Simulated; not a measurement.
# Li8Zn4Sn4Se16, r2SCAN: a self-consistent calculation at fixed positions

Program: an electronic-structure code (development build), plane waves with its own PAW datasets. The cell is strained, with displaced atoms. It was generated, and needn't be a real material.

## Input

Lengths are in Å, energies in eV and positions fractional. Keys for the starting density, mixing and convergence are left out.

```yaml
crystal:
  lattice:
    - [13.539859, -0.119871, 0.002757]
    - [-0.063033, 7.209688, -0.004042]
    - [-0.005636, -0.00472, 8.38886]
  atoms:
    - { symbol: Li, position: [0.168294, 0.189536, 0.35975] }
    - { symbol: Li, position: [0.690153, 0.161997, 0.366569] }
    - { symbol: Li, position: [0.451432, 0.850436, 0.85737] }
    - { symbol: Li, position: [0.928949, 0.878467, 0.899768] }
    - { symbol: Li, position: [0.160676, 0.672164, 0.105138] }
    - { symbol: Li, position: [0.678232, 0.657889, 0.096374] }
    - { symbol: Li, position: [0.436642, 0.315199, 0.577118] }
    - { symbol: Li, position: [0.940168, 0.325788, 0.578934] }
    - { symbol: Zn, position: [0.15123, 0.670372, 0.611342] }
    - { symbol: Zn, position: [0.683929, 0.655068, 0.585316] }
    - { symbol: Zn, position: [0.43288, 0.348681, 0.117439] }
    - { symbol: Zn, position: [0.910259, 0.253247, 0.11508] }
    - { symbol: Sn, position: [0.429957, 0.854555, 0.328501] }
    - { symbol: Sn, position: [0.937186, 0.800238, 0.355344] }
    - { symbol: Sn, position: [0.176699, 0.158811, 0.857066] }
    - { symbol: Sn, position: [0.698865, 0.147121, 0.85214] }
    - { symbol: Se, position: [0.248023, 0.825635, 0.377863] }
    - { symbol: Se, position: [0.740537, 0.827197, 0.355599] }
    - { symbol: Se, position: [0.486464, 0.171847, 0.848674] }
    - { symbol: Se, position: [0.005059, 0.206078, 0.863788] }
    - { symbol: Se, position: [0.252543, 0.337333, 0.653852] }
    - { symbol: Se, position: [0.748356, 0.351926, 0.565817] }
    - { symbol: Se, position: [0.492747, 0.630842, 0.110229] }
    - { symbol: Se, position: [0.991138, 0.610821, 0.111275] }
    - { symbol: Se, position: [0.248628, 0.81773, 0.870359] }
    - { symbol: Se, position: [0.737361, 0.836015, 0.853941] }
    - { symbol: Se, position: [0.51753, 0.149742, 0.351104] }
    - { symbol: Se, position: [0.985552, 0.180064, 0.329179] }
    - { symbol: Se, position: [0.510818, 0.685845, 0.576292] }
    - { symbol: Se, position: [0.988773, 0.707925, 0.590754] }
    - { symbol: Se, position: [0.268039, 0.299118, 0.139047] }
    - { symbol: Se, position: [0.754045, 0.361925, 0.095919] }
kpoints:
  mp_grid: { grid: [2, 3, 2], shift: [0.0, 0.5, 0.5] }
magnetization:
  spin_polarized: false
scf:
  occupations: { method: fermi_dirac }
  lower_state_search: "off"
hamiltonian:
  pseudopotentials: { kind: paw }
  xc: r2scan
basis:
  ecutwfc: 500
```

## Result

- Free energy: -126772.0746 eV per cell, -3961.6273 eV per atom (its zero depends on the PAW datasets)
- Energy extrapolated to zero smearing: -126772.0734 eV per cell
- Valence electrons: 384
- k-points at the start of the run: 6
- Spin: not polarised

Electrons near each atom are the smooth valence density's integral over a sphere (radii in Å: Li 1.40, Zn 1.40, Sn 1.40, Se 1.40). The spheres may overlap, only waves up to 11 Å⁻¹ are summed, and the values aren't ionic charges.

| Atom | Electrons |
|---|---|
| Li 1 | 2.67 |
| Li 2 | 2.99 |
| Li 3 | 2.68 |
| Li 4 | 2.54 |
| Li 5 | 2.74 |
| Li 6 | 2.84 |
| Li 7 | 2.64 |
| Li 8 | 2.67 |
| Zn 9 | 11.16 |
| Zn 10 | 11.34 |
| Zn 11 | 11.49 |
| Zn 12 | 11.63 |
| Sn 13 | 12.25 |
| Sn 14 | 12.39 |
| Sn 15 | 12.33 |
| Sn 16 | 12.18 |
| Se 17 | 15.07 |
| Se 18 | 15.08 |
| Se 19 | 14.97 |
| Se 20 | 15.24 |
| Se 21 | 15.11 |
| Se 22 | 15.04 |
| Se 23 | 15.23 |
| Se 24 | 15.06 |
| Se 25 | 14.97 |
| Se 26 | 15.21 |
| Se 27 | 15.16 |
| Se 28 | 15.25 |
| Se 29 | 15.10 |
| Se 30 | 15.42 |
| Se 31 | 15.11 |
| Se 32 | 15.11 |

Long-wave Fourier components of the smooth valence density, as the integral over the cell of the density times exp(-iG·r), in electrons:

| h k l | d, Å | Re | Im |
|---|---|---|---|
| 1 0 0 | 13.538 | 0.04 | 7.00 |
| 0 0 1 | 8.389 | -1.22 | -11.3 |
| 0 1 0 | 7.209 | -0.15 | -2.78 |
| 1 0 -1 | 7.132 | -5.62 | -10.1 |
| 1 0 1 | 7.129 | 7.54 | -4.10 |
| 2 0 0 | 6.769 | 1.07 | 3.01 |
| 1 -1 0 | 6.410 | -0.22 | -1.35 |
| 1 1 0 | 6.317 | -4.91 | -5.98 |
| 0 1 -1 | 5.471 | -4.03 | -55.3 |
| 0 1 1 | 5.464 | 3.24 | -46.0 |
| 2 0 -1 | 5.269 | -42.5 | 47.9 |
| 2 0 1 | 5.267 | 41.7 | -22.3 |
| 1 -1 1 | 5.095 | 3.78 | 14.2 |
| 1 -1 -1 | 5.091 | 5.39 | 6.84 |

This state isn't known to be the ground state.
